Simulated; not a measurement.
# Sr, PBE: a self-consistent calculation at fixed positions

Program: an electronic-structure code (development build), plane waves with its own PAW datasets. The system is an isolated atom, molecule or cluster in a periodic box.

## Input

Lengths are in Å, energies in eV and positions fractional. Keys for the starting density, mixing and convergence are left out.

```yaml
crystal:
  lattice:
    - [9.562924, 0.0, 0.0]
    - [0.0, 9.566077, 0.0]
    - [0.0, 0.0, 6.994781]
  atoms:
    - { symbol: Sr, position: [0.492672, 0.544621, 0.126766] }
kpoints:
  mp_grid: { grid: [1, 1, 1], shift: [0.0, 0.0, 0.0] }
magnetization:
  spin_polarized: false
scf:
  occupations: { method: fermi_dirac }
  lower_state_search: "off"
hamiltonian:
  pseudopotentials: { kind: paw }
  xc: pbe
basis:
  ecutwfc: 420
```

## Result

- Free energy: -3542.9728 eV per cell, -3542.9728 eV per atom (its zero depends on the PAW datasets)
- Energy extrapolated to zero smearing: -3542.9727 eV per cell
- Valence electrons: 10
- k-points at the start of the run: 1
- Spin: not polarised

Electrons near each atom are the smooth valence density's integral over a sphere (radii in Å: Sr 1.40). The spheres may overlap, only waves up to 11 Å⁻¹ are summed, and the values aren't ionic charges.

| Atom | Electrons |
|---|---|
| Sr 1 | 7.85 |

Long-wave Fourier components of the smooth valence density, as its integral over the cell times exp(-iG·r), in electrons:

| h k l | d, Å | Re | Im |
|---|---|---|---|
| 0 1 0 | 9.566 | -8.52 | 2.45 |
| 1 0 0 | 9.563 | -8.86 | -0.41 |
| 0 0 1 | 6.995 | 5.54 | -5.66 |
| 1 1 0 | 6.763 | 7.80 | -1.86 |
| 1 -1 0 | 6.763 | 7.59 | 2.57 |
| 0 1 1 | 5.646 | -3.46 | 6.42 |
| 0 1 -1 | 5.646 | -6.34 | -3.60 |
| 1 0 1 | 5.646 | -5.33 | 4.97 |
| 1 0 -1 | 5.646 | -4.85 | -5.44 |
| 1 1 1 | 4.862 | 3.47 | -5.79 |
| 1 1 -1 | 4.862 | 5.71 | 3.60 |
| 1 -1 1 | 4.862 | 6.02 | -3.06 |
| 1 -1 -1 | 4.862 | 2.93 | 6.09 |
| 0 2 0 | 4.783 | 5.76 | -3.61 |

This state isn't known to be the ground state.
